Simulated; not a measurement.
# Li2SnCu, PBEsol: a self-consistent calculation at fixed positions

Program: an electronic-structure code (development build), plane waves with its own PAW datasets. The cell matches entry 1525056 of the Crystallography Open Database, at 0.974 times its volume per atom.

## Input

Lengths are in Å, energies in eV and positions fractional. Keys for the starting density, mixing and convergence are left out.

```yaml
crystal:
  lattice:
    - [0.0, 3.113178, 3.113178]
    - [3.113178, 0.0, 3.113178]
    - [3.113178, 3.113178, 0.0]
  atoms:
    - { symbol: Li, position: [0.5, 0.5, 0.5] }
    - { symbol: Sn, position: [0.0, 0.0, 0.0] }
    - { symbol: Cu, position: [0.75, 0.75, 0.75] }
    - { symbol: Li, position: [0.25, 0.25, 0.25] }
kpoints:
  mp_grid: { grid: [5, 5, 5], shift: [0.0, 0.0, 0.0] }
magnetization:
  spin_polarized: false
scf:
  occupations: { method: fermi_dirac }
  lower_state_search: "off"
hamiltonian:
  pseudopotentials: { kind: paw }
  xc: pbesol
basis:
  ecutwfc: 420
```

## Result

- Free energy: -12945.9600 eV per cell, -3236.4900 eV per atom (its zero depends on the PAW datasets)
- Energy extrapolated to zero smearing: -12945.9407 eV per cell
- Valence electrons: 39
- k-points at the start of the run: 10
- Spin: not polarised

Electrons near each atom are the smooth valence density's integral over a sphere (radii in Å: Li 1.40, Sn 1.40, Cu 1.40). The spheres may overlap, only waves up to 11 Å⁻¹ are summed, and the values aren't ionic charges.

| Atom | Electrons |
|---|---|
| Li 1 | 2.74 |
| Sn 2 | 12.34 |
| Cu 3 | 18.54 |
| Li 4 | 2.95 |

Long-wave Fourier components of the smooth valence density, as its integral over the cell times exp(-iG·r), in electrons:

| h k l | d, Å | Re | Im |
|---|---|---|---|
| 0 1 0 | 3.595 | 7.34 | 13.6 |
| 1 0 0 | 3.595 | 7.34 | 13.6 |
| 1 1 1 | 3.595 | 7.34 | -13.6 |
| 0 0 1 | 3.595 | 7.34 | 13.6 |
| 0 1 1 | 3.113 | -6.38 | 0.00 |
| 1 0 1 | 3.113 | -6.38 | 0.00 |
| 1 1 0 | 3.113 | -6.38 | 0.00 |
| 1 2 1 | 2.201 | 21.1 | 0.00 |
| 2 1 1 | 2.201 | 21.1 | 0.00 |
| 0 1 -1 | 2.201 | 21.1 | 0.00 |
| 1 0 -1 | 2.201 | 21.1 | 0.00 |
| 1 1 2 | 2.201 | 21.1 | 0.00 |
| 1 -1 0 | 2.201 | 21.1 | 0.00 |
| 1 2 2 | 1.877 | 3.30 | 9.31 |

This state isn't known to be the ground state.
